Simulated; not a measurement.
# Co2Se2, PBEsol: a self-consistent calculation at fixed positions

Program: an electronic-structure code (development build), plane waves with its own PAW datasets. The cell is a known structure type with other elements put in, at an estimated volume, with no exact symmetry. It was generated, and needn't be a real material.

## Input

Lengths are in Å, energies in eV and positions fractional. Keys for the starting density, mixing and convergence are left out.

```yaml
crystal:
  lattice:
    - [1.949735, 3.078543, -0.01102]
    - [-1.726424, 2.949615, -0.011078]
    - [8.5e-05, -0.018633, 5.123298]
  atoms:
    - { symbol: Co, position: [0.004141, 0.980504, 0.041454], spin: 2.38, spin_axis: [0.53877, 0.7911, 0.28965] }
    - { symbol: Co, position: [0.056246, 0.982284, 0.46561], spin: 2.38, spin_axis: [-0.74517, -0.4416, 0.49971] }
    - { symbol: Se, position: [0.286272, 0.409746, 0.239207] }
    - { symbol: Se, position: [0.703258, 0.673171, 0.783716] }
kpoints:
  mp_grid: { grid: [6, 6, 4], shift: [0.0, 0.5, 0.5] }
magnetization:
  noncollinear: true
  spin_orbit: false
scf:
  occupations: { method: gaussian, width: 0.1265 }
hamiltonian:
  pseudopotentials: { kind: paw }
  xc: pbesol
basis:
  ecutwfc: 420
```

## Result

The moments were held by a constraint that the input above leaves out: spin_locking {"lock_directions": true}.

- Free energy: -21033.6064 eV per cell, -5258.4016 eV per atom (its zero depends on the PAW datasets)
- Energy extrapolated to zero smearing: -21033.5888 eV per cell
- Valence electrons: 66
- k-points at the start of the run: 72
- Spin: spinor wavefunctions
- Total spin moment of the cell: about (0.0, 0.0, 0.0) μB

Electrons near each atom are the smooth valence density's integral over a sphere (radii in Å: Co 1.39, Se 1.40). The spheres may overlap, only waves up to 11 Å⁻¹ are summed, and the values aren't ionic charges. The spin moments are the program's own, under a smooth weight round each atom that overlaps its neighbours', so an atom can show some of a neighbour's spin and they needn't add up to the total.

| Atom | Electrons | Spin moment (x, y, z), μB |
|---|---|---|
| Co 1 | 17.69 | 0.00, 0.00, 0.00 |
| Co 2 | 17.23 | -0.02, -0.01, 0.01 |
| Se 3 | 15.88 | 0.00, 0.00, 0.00 |
| Se 4 | 15.21 | 0.00, 0.00, 0.00 |

Long-wave Fourier components of the smooth valence density, as the integral over the cell of the density times exp(-iG·r), in electrons:

| h k l | d, Å | Re | Im |
|---|---|---|---|
| 0 0 1 | 5.123 | 3.66 | -7.45 |
| 1 0 0 | 3.238 | 19.5 | -5.08 |
| 0 1 0 | 3.037 | 11.0 | 6.87 |
| 1 1 0 | 3.008 | 13.5 | 0.86 |
| 1 0 -1 | 2.741 | 20.3 | 11.3 |
| 1 0 1 | 2.733 | -20.6 | -1.01 |
| 0 1 -1 | 2.617 | 11.5 | 3.33 |
| 0 1 1 | 2.608 | -14.7 | -0.14 |
| 1 1 -1 | 2.602 | -17.2 | 12.1 |
| 1 1 1 | 2.586 | 14.1 | -6.02 |
| 0 0 2 | 2.562 | 2.02 | 1.80 |
| 1 0 -2 | 2.012 | 23.2 | -0.87 |
| 1 0 2 | 2.005 | 17.4 | -4.19 |
| 0 1 -2 | 1.962 | 29.4 | 1.21 |
